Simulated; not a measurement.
# Ti2Li4O6, r2SCAN: a self-consistent calculation at fixed positions

Program: an electronic-structure code (development build), plane waves with its own PAW datasets. The cell is a known structure type with other elements put in, at an estimated volume. It was generated, and needn't be a real material.

## Input

Lengths are in Å, energies in eV and positions fractional. Keys for the starting density, mixing and convergence are left out.

```yaml
crystal:
  lattice:
    - [2.50750129, 4.33837547, 0.0]
    - [2.50750129, -4.33837547, 0.0]
    - [1.69598828, 0.0, -4.82247473]
  atoms:
    - { symbol: Ti, position: [0.1661, 0.8339, 0.0] }
    - { symbol: Ti, position: [0.8339, 0.1661, 0.0] }
    - { symbol: Li, position: [0.5, 0.5, 0.0] }
    - { symbol: Li, position: [0.0, 0.0, 0.5] }
    - { symbol: Li, position: [0.6617, 0.3383, 0.5] }
    - { symbol: Li, position: [0.3383, 0.6617, 0.5] }
    - { symbol: O, position: [0.219, 0.219, 0.774] }
    - { symbol: O, position: [0.781, 0.781, 0.226] }
    - { symbol: O, position: [0.5771, 0.9295, 0.7769] }
    - { symbol: O, position: [0.0705, 0.4229, 0.2231] }
    - { symbol: O, position: [0.4229, 0.0705, 0.2231] }
    - { symbol: O, position: [0.9295, 0.5771, 0.7769] }
kpoints:
  mp_grid: { grid: [4, 4, 4], shift: [0.5, 0.5, 0.5] }
magnetization:
  spin_polarized: false
scf:
  occupations: { method: fermi_dirac }
  lower_state_search: "off"
hamiltonian:
  pseudopotentials: { kind: paw }
  xc: r2scan
basis:
  ecutwfc: 500
```

## Result

- Free energy: -9259.6080 eV per cell, -771.6340 eV per atom (its zero depends on the PAW datasets)
- Energy extrapolated to zero smearing: -9259.6080 eV per cell
- Valence electrons: 72
- k-points at the start of the run: 20
- Spin: not polarised

Electrons near each atom are the smooth valence density's integral over a sphere (radii in Å: Ti 1.40, Li 1.40, O 0.95). The spheres may overlap, only waves up to 11 Å⁻¹ are summed, and the values aren't ionic charges.

| Atom | Electrons |
|---|---|
| Ti 1 | 12.18 |
| Ti 2 | 12.18 |
| Li 3 | 3.63 |
| Li 4 | 3.35 |
| Li 5 | 3.28 |
| Li 6 | 3.28 |
| O 7 | 5.81 |
| O 8 | 5.81 |
| O 9 | 5.80 |
| O 10 | 5.80 |
| O 11 | 5.80 |
| O 12 | 5.80 |

Long-wave Fourier components of the smooth valence density, as the integral over the cell of the density times exp(-iG·r), in electrons:

| h k l | d, Å | Re | Im |
|---|---|---|---|
| 0 0 1 | 4.822 | 19.5 | 0.00 |
| 1 -1 0 | 4.338 | -8.50 | 0.00 |
| 0 1 0 | 4.154 | 8.74 | 0.00 |
| 1 0 0 | 4.154 | 8.74 | 0.00 |
| 0 1 1 | 3.730 | 7.52 | 0.00 |
| 1 0 1 | 3.730 | 7.52 | 0.00 |
| 1 -1 1 | 3.225 | -6.17 | 0.00 |
| 1 -1 -1 | 3.225 | -6.17 | 0.00 |
| 0 1 -1 | 2.773 | 4.53 | 0.00 |
| 1 0 -1 | 2.773 | 4.53 | 0.00 |
| 1 1 1 | 2.473 | 7.26 | 0.00 |
| 1 -2 0 | 2.468 | -7.49 | 0.00 |
| 2 -1 0 | 2.468 | -7.49 | 0.00 |
| 0 1 2 | 2.413 | 2.58 | 0.00 |

This state isn't known to be the ground state.
